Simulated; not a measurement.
# Br4Pd12, a composed functional +U: a self-consistent calculation at fixed positions

Program: an electronic-structure code (development build), plane waves with its own PAW datasets. The cell is a known structure type with other elements put in, then strained and with its atoms displaced. It was generated, and needn't be a real material.

## Input

Lengths are in Å, energies in eV and positions fractional. Keys for the starting density, mixing and convergence are left out.

```yaml
crystal:
  lattice:
    - [3.009888, 5.242559, -0.11591]
    - [-2.837226, 5.142872, -0.158912]
    - [0.070764, -0.261102, 9.496711]
  atoms:
    - { symbol: Br, position: [0.978479, 0.045394, 0.01918] }
    - { symbol: Br, position: [0.016152, 0.979415, 0.510322] }
    - { symbol: Br, position: [0.378407, 0.318112, 0.227425] }
    - { symbol: Br, position: [0.665159, 0.657462, 0.742325] }
    - { symbol: Pd, position: [0.839321, 0.800906, 0.250109] }
    - { symbol: Pd, position: [0.185317, 0.660711, 0.753914] }
    - { symbol: Pd, position: [0.356265, 0.831831, 0.227847] }
    - { symbol: Pd, position: [0.141961, 0.191365, 0.754803] }
    - { symbol: Pd, position: [0.84233, 0.370498, 0.24013] }
    - { symbol: Pd, position: [0.695285, 0.192999, 0.759051] }
    - { symbol: Pd, position: [0.49483, 0.498065, 0.009616] }
    - { symbol: Pd, position: [0.481935, 0.003332, 0.506951] }
    - { symbol: Pd, position: [0.982339, 0.509698, 0.991768] }
    - { symbol: Pd, position: [0.490586, 0.503419, 0.488522] }
    - { symbol: Pd, position: [0.536374, 0.990254, 0.007141] }
    - { symbol: Pd, position: [0.001416, 0.507434, 0.495076] }
kpoints:
  mp_grid: { grid: [4, 4, 2], shift: [0.0, 0.5, 0.0] }
magnetization:
  spin_polarized: false
scf:
  occupations: { method: fermi_dirac }
  lower_state_search: "off"
hamiltonian:
  pseudopotentials: { kind: paw }
  xc:
    exchange: { pbe: { weight: 1.0, kappa: 0.833, mu: 0.1595 } }
    correlation: pbe
  hubbard:
    projectors: all-electron-ortho-atomic
    sites: [{ species: Pd, l: d, u_eff: 0.54 }]
total_charge: 1
basis:
  ecutwfc: 420
```

## Result

- Free energy: -94132.1897 eV per cell, -5883.2619 eV per atom (its zero depends on the PAW datasets)
- Energy extrapolated to zero smearing: -94131.7298 eV per cell
- Valence electrons: 243
- k-points at the start of the run: 16
- Spin: not polarised

Electrons near each atom are the smooth valence density's integral over a sphere (radii in Å: Br 1.40, Pd 1.40). The spheres may overlap, only waves up to 11 Å⁻¹ are summed, and the values aren't ionic charges.

| Atom | Electrons |
|---|---|
| Br 1 | 6.00 |
| Br 2 | 5.92 |
| Br 3 | 5.98 |
| Br 4 | 5.95 |
| Pd 5 | 17.13 |
| Pd 6 | 17.03 |
| Pd 7 | 17.10 |
| Pd 8 | 17.08 |
| Pd 9 | 17.18 |
| Pd 10 | 17.08 |
| Pd 11 | 17.16 |
| Pd 12 | 16.99 |
| Pd 13 | 17.11 |
| Pd 14 | 17.01 |
| Pd 15 | 17.11 |
| Pd 16 | 17.04 |

Eigenvalues of the Hubbard occupation matrices (for one spin):

- Pd 5 4d: 0.90 0.93 0.95 0.95 0.96
- Pd 6 4d: 0.92 0.94 0.95 0.95 0.96
- Pd 7 4d: 0.90 0.93 0.95 0.96 0.97
- Pd 8 4d: 0.90 0.93 0.95 0.96 0.96
- Pd 9 4d: 0.90 0.91 0.94 0.95 0.97
- Pd 10 4d: 0.91 0.93 0.94 0.95 0.98
- Pd 11 4d: 0.90 0.91 0.94 0.96 0.98
- Pd 12 4d: 0.92 0.93 0.94 0.96 0.97
- Pd 13 4d: 0.90 0.93 0.94 0.96 0.97
- Pd 14 4d: 0.90 0.93 0.94 0.95 0.97
- Pd 15 4d: 0.89 0.93 0.94 0.97 0.97
- Pd 16 4d: 0.91 0.93 0.94 0.96 0.97

Long-wave Fourier components of the smooth valence density, as its integral over the cell times exp(-iG·r), in electrons:

| h k l | d, Å | Re | Im |
|---|---|---|---|
| 0 0 1 | 9.486 | 5.88 | -2.06 |
| 1 1 0 | 5.185 | -12.0 | -5.95 |
| 1 0 0 | 5.168 | -8.89 | 5.09 |
| 0 1 0 | 5.018 | -21.1 | 2.36 |
| 0 0 2 | 4.743 | 0.41 | -5.98 |
| 1 1 -1 | 4.657 | 18.3 | -9.72 |
| 1 0 -1 | 4.562 | -18.4 | 0.63 |
| 1 0 1 | 4.514 | 16.6 | 13.0 |
| 0 1 -1 | 4.511 | -22.6 | -3.16 |
| 1 1 1 | 4.449 | -15.1 | 9.63 |
| 0 1 1 | 4.364 | 23.0 | 0.23 |
| 1 1 -2 | 3.598 | -21.5 | 9.05 |
| 0 1 -2 | 3.518 | -21.9 | 6.62 |
| 1 0 -2 | 3.517 | -27.5 | -6.39 |

This state isn't known to be the ground state.
